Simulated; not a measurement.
# Se4Ta2Na2, r2SCAN: a self-consistent calculation at fixed positions

Program: an electronic-structure code (development build), plane waves with its own PAW datasets. The cell is a known structure type with other elements put in, at an estimated volume. It was generated, and needn't be a real material.

## Input

Lengths are in Å, energies in eV and positions fractional. Keys for the starting density, mixing and convergence are left out.

```yaml
crystal:
  lattice:
    - [1.779575, 3.082313, 0.0]
    - [-1.779575, 3.082313, 0.0]
    - [0.0, 0.0, 15.353198]
  atoms:
    - { symbol: Se, position: [0.3333, 0.3334, 0.142] }
    - { symbol: Se, position: [0.6666, 0.6667, 0.642] }
    - { symbol: Se, position: [0.3333, 0.3334, 0.358] }
    - { symbol: Se, position: [0.6667, 0.6667, 0.858] }
    - { symbol: Ta, position: [0.0, 0.0, 0.25] }
    - { symbol: Ta, position: [0.0, 0.0, 0.75] }
    - { symbol: Na, position: [0.0, 0.0, 0.0] }
    - { symbol: Na, position: [0.0, 0.0, 0.5] }
kpoints:
  mp_grid: { grid: [6, 6, 2], shift: [0.0, 0.0, 0.5] }
magnetization:
  spin_polarized: false
scf:
  occupations: { method: fermi_dirac }
  lower_state_search: "off"
hamiltonian:
  pseudopotentials: { kind: paw }
  xc: r2scan
basis:
  ecutwfc: 500
```

## Result

- Free energy: -44787.0747 eV per cell, -5598.3843 eV per atom (its zero depends on the PAW datasets)
- Energy extrapolated to zero smearing: -44787.0722 eV per cell
- Valence electrons: 108
- k-points at the start of the run: 21
- Spin: not polarised

Electrons near each atom are the smooth valence density's integral over a sphere (radii in Å: Se 1.40, Ta 1.40, Na 1.40). The spheres may overlap, only waves up to 11 Å⁻¹ are summed, and the values aren't ionic charges.

| Atom | Electrons |
|---|---|
| Se 1 | 15.30 |
| Se 2 | 15.30 |
| Se 3 | 15.30 |
| Se 4 | 15.30 |
| Ta 5 | 11.09 |
| Ta 6 | 11.09 |
| Na 7 | 8.29 |
| Na 8 | 8.29 |

Long-wave Fourier components of the smooth valence density, as its integral over the cell times exp(-iG·r), in electrons:

| h k l | d, Å | Re | Im |
|---|---|---|---|
| 0 0 2 | 7.677 | -19.0 | 0.00 |
| 0 0 4 | 3.838 | -14.6 | 0.00 |
| 0 1 0 | 3.082 | 4.69 | 0.01 |
| 1 1 0 | 3.082 | 4.70 | 0.00 |
| 1 0 0 | 3.082 | 4.70 | 0.00 |
| 0 1 1 | 3.022 | -29.5 | 0.01 |
| 0 1 -1 | 3.022 | 29.5 | -0.01 |
| 1 1 1 | 3.022 | 29.5 | 0.00 |
| 1 1 -1 | 3.022 | -29.5 | 0.01 |
| 1 0 1 | 3.022 | -29.5 | 0.00 |
| 1 0 -1 | 3.022 | 29.5 | 0.01 |
| 0 1 2 | 2.860 | 5.25 | 0.00 |
| 0 1 -2 | 2.860 | 5.25 | 0.00 |
| 1 0 2 | 2.860 | 5.25 | 0.01 |

This state isn't known to be the ground state.
